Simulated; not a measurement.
# Au4Ba2P8, r2SCAN: a self-consistent calculation at fixed positions

Program: an electronic-structure code (development build), plane waves with its own PAW datasets. The cell matches entry 4335202 of the Crystallography Open Database, at 1.000 times its volume per atom.

## Input

Lengths are in Å, energies in eV and positions fractional. Keys for the starting density, mixing and convergence are left out.

```yaml
crystal:
  lattice:
    - [-3.258555, 4.433507, 0.0]
    - [3.258555, 0.0, 10.922017]
    - [3.258555, 4.433507, 0.0]
  atoms:
    - { symbol: Au, position: [0.28814, 0.57628, 0.96186] }
    - { symbol: Au, position: [0.96186, 0.92372, 0.28814] }
    - { symbol: Au, position: [0.71186, 0.42372, 0.03814] }
    - { symbol: Au, position: [0.03814, 0.07628, 0.71186] }
    - { symbol: Ba, position: [0.125, 0.25, 0.125] }
    - { symbol: Ba, position: [0.875, 0.75, 0.875] }
    - { symbol: P, position: [0.11932, 0.59446, 0.39906] }
    - { symbol: P, position: [0.47514, 0.59446, 0.50648] }
    - { symbol: P, position: [0.50648, 0.90554, 0.47514] }
    - { symbol: P, position: [0.39906, 0.90554, 0.11932] }
    - { symbol: P, position: [0.88068, 0.40554, 0.60094] }
    - { symbol: P, position: [0.52486, 0.40554, 0.49352] }
    - { symbol: P, position: [0.49352, 0.09446, 0.52486] }
    - { symbol: P, position: [0.60094, 0.09446, 0.88068] }
kpoints:
  mp_grid: { grid: [4, 2, 4], shift: [0.0, 0.0, 0.0] }
magnetization:
  spin_polarized: false
scf:
  occupations: { method: fermi_dirac }
  lower_state_search: "off"
hamiltonian:
  pseudopotentials: { kind: paw }
  xc: r2scan
basis:
  ecutwfc: 500
```

## Result

- Free energy: -70664.4032 eV per cell, -5047.4574 eV per atom (its zero depends on the PAW datasets)
- Energy extrapolated to zero smearing: -70664.3972 eV per cell
- Valence electrons: 136
- k-points at the start of the run: 14
- Spin: not polarised

Electrons near each atom are the smooth valence density's integral over a sphere (radii in Å: Au 1.40, Ba 1.40, P 1.39). The spheres may overlap, only waves up to 11 Å⁻¹ are summed, and the values aren't ionic charges.

| Atom | Electrons |
|---|---|
| Au 1 | 18.02 |
| Au 2 | 18.02 |
| Au 3 | 18.02 |
| Au 4 | 18.02 |
| Ba 5 | 7.32 |
| Ba 6 | 7.32 |
| P 7 | 4.81 |
| P 8 | 4.81 |
| P 9 | 4.81 |
| P 10 | 4.81 |
| P 11 | 4.81 |
| P 12 | 4.81 |
| P 13 | 4.81 |
| P 14 | 4.81 |

Long-wave Fourier components of the smooth valence density, as its integral over the cell times exp(-iG·r), in electrons:

| h k l | d, Å | Re | Im |
|---|---|---|---|
| 0 2 0 | 5.461 | 34.6 | 0.00 |
| 1 0 0 | 5.106 | 18.0 | 0.00 |
| 1 -1 0 | 5.106 | 18.0 | 0.00 |
| 0 0 1 | 5.106 | 18.0 | 0.00 |
| 0 1 1 | 5.106 | -18.0 | 0.00 |
| 1 1 0 | 4.259 | 30.9 | 0.00 |
| 1 -2 0 | 4.259 | 30.9 | 0.00 |
| 0 1 -1 | 4.259 | -30.9 | 0.00 |
| 0 2 1 | 4.259 | 30.9 | 0.00 |
| 1 1 1 | 4.108 | 14.9 | 0.00 |
| 1 -1 1 | 4.108 | -14.9 | 0.00 |
| 0 3 1 | 3.358 | 24.7 | 0.00 |
| 1 2 0 | 3.358 | -24.7 | 0.00 |
| 1 -3 0 | 3.358 | -24.7 | 0.00 |

This state isn't known to be the ground state.
